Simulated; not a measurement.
# Lu2, PBE0 with spin-orbit coupling: a self-consistent calculation at fixed positions

Program: an electronic-structure code (development build), plane waves with its own PAW datasets. The cell matches entry 1538083 of the Crystallography Open Database, at 1.038 times its volume per atom.

## Input

Lengths are in Å, energies in eV and positions fractional. Keys for the starting density, mixing and convergence are left out.

```yaml
crystal:
  lattice:
    - [1.777158, 3.078126, 0.0]
    - [-1.777158, 3.078126, 0.0]
    - [0.0, 0.0, 5.637044]
  atoms:
    - { symbol: Lu, position: [0.3333, 0.3334, 0.25] }
    - { symbol: Lu, position: [0.6666, 0.6667, 0.75] }
kpoints:
  mp_grid: { grid: [4, 4, 2], shift: [0, 0, 0] }
magnetization:
  noncollinear: true
  spin_orbit: true
scf:
  occupations: { method: fermi_dirac, width: 0.1418 }
hamiltonian:
  pseudopotentials: { kind: paw_fr }
  xc: pbe0
basis:
  ecutwfc: 420
```

## Result

The hybrid ran on the mesh above. Its free energy and density were then corrected to a 6×6×3 mesh, by adding the change that a PBE run showed between the two meshes.

- Free energy: -29462.5765 eV per cell, -14731.2883 eV per atom (its zero depends on the PAW datasets)
- Valence electrons: 50
- k-points at the start of the run: 14
- Spin: spinor wavefunctions, with every site's spin moment under 0.01 μB

Electrons near each atom are the smooth valence density's integral over a sphere (radii in Å: Lu 1.40). The spheres may overlap, only waves up to 11 Å⁻¹ are summed, and the values aren't ionic charges.

| Atom | Electrons |
|---|---|
| Lu 1 | 22.75 |
| Lu 2 | 22.75 |

Long-wave Fourier components of the smooth valence density, as its integral over the cell times exp(-iG·r), in electrons:

| h k l | d, Å | Re | Im |
|---|---|---|---|
| 0 1 0 | 3.078 | -17.3 | 0.01 |
| 1 0 0 | 3.078 | -17.3 | -0.01 |
| 1 1 0 | 3.078 | -17.3 | 0.00 |
| 0 0 2 | 2.818 | -32.8 | 0.00 |
| 0 1 1 | 2.702 | -27.8 | 0.01 |
| 0 1 -1 | 2.702 | 27.8 | -0.01 |
| 1 0 1 | 2.702 | -27.8 | -0.01 |
| 1 0 -1 | 2.702 | 27.8 | 0.01 |
| 1 1 1 | 2.702 | 27.8 | 0.00 |
| 1 1 -1 | 2.702 | -27.8 | 0.00 |
| 0 1 2 | 2.079 | 13.2 | 0.00 |
| 0 1 -2 | 2.079 | 13.2 | 0.00 |
| 1 0 2 | 2.079 | 13.2 | 0.00 |
| 1 0 -2 | 2.079 | 13.2 | 0.00 |

This state isn't known to be the ground state.
